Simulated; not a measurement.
# Sn2I6, PBE: a self-consistent calculation at fixed positions

Program: an electronic-structure code (development build), plane waves with its own PAW datasets. The cell is a known structure type with other elements put in, then strained and with its atoms displaced. It was generated, and needn't be a real material.

## Input

Lengths are in Å, energies in eV and positions fractional. Keys for the starting density, mixing and convergence are left out.

```yaml
crystal:
  lattice:
    - [7.223181, -0.00581, -0.017584]
    - [3.616679, -6.288739, -0.026176]
    - [2.362444, -0.020619, -6.816829]
  atoms:
    - { symbol: Sn, position: [0.151018, 0.696863, 0.012452] }
    - { symbol: Sn, position: [0.77684, 0.372764, 0.983696] }
    - { symbol: I, position: [0.21883, 0.980767, 0.754035] }
    - { symbol: I, position: [0.796401, 0.967459, 0.227914] }
    - { symbol: I, position: [0.952632, 0.633072, 0.745143] }
    - { symbol: I, position: [0.451428, 0.662607, 0.259505] }
    - { symbol: I, position: [0.060263, 0.345095, 0.236734] }
    - { symbol: I, position: [0.588507, 0.331158, 0.750233] }
kpoints:
  mp_grid: { grid: [3, 3, 3], shift: [0.5, 0.0, 0.5] }
magnetization:
  spin_polarized: false
scf:
  occupations: { method: fermi_dirac }
  lower_state_search: "off"
hamiltonian:
  pseudopotentials: { kind: paw }
  xc: pbe
basis:
  ecutwfc: 420
```

## Result

- Free energy: -57126.8550 eV per cell, -7140.8569 eV per atom (its zero depends on the PAW datasets)
- Energy extrapolated to zero smearing: -57126.7736 eV per cell
- Valence electrons: 130
- k-points at the start of the run: 14
- Spin: not polarised

Electrons near each atom are the smooth valence density's integral over a sphere (radii in Å: Sn 1.40, I 1.40). The spheres may overlap, only waves up to 11 Å⁻¹ are summed, and the values aren't ionic charges.

| Atom | Electrons |
|---|---|
| Sn 1 | 12.31 |
| Sn 2 | 12.24 |
| I 3 | 15.14 |
| I 4 | 15.21 |
| I 5 | 15.11 |
| I 6 | 15.10 |
| I 7 | 15.07 |
| I 8 | 15.14 |

Long-wave Fourier components of the smooth valence density, as its integral over the cell times exp(-iG·r), in electrons:

| h k l | d, Å | Re | Im |
|---|---|---|---|
| 0 0 1 | 6.811 | 26.7 | 0.49 |
| 0 1 0 | 6.286 | -16.3 | 5.93 |
| 1 0 0 | 5.995 | 17.1 | 3.87 |
| 1 1 0 | 5.993 | 18.6 | -2.50 |
| 1 1 1 | 5.340 | 9.89 | 6.09 |
| 1 0 1 | 5.322 | 14.8 | 3.32 |
| 0 1 1 | 4.632 | -3.86 | -0.24 |
| 0 1 -1 | 4.607 | -13.3 | 2.04 |
| 1 0 -1 | 3.970 | 5.33 | 2.49 |
| 1 1 -1 | 3.961 | 12.5 | -2.81 |
| 1 -1 0 | 3.571 | -15.1 | -8.61 |
| 1 2 0 | 3.570 | -10.3 | 4.88 |
| 2 1 1 | 3.554 | 23.8 | 3.74 |
| 1 1 2 | 3.422 | 12.7 | 5.73 |

This state isn't known to be the ground state.
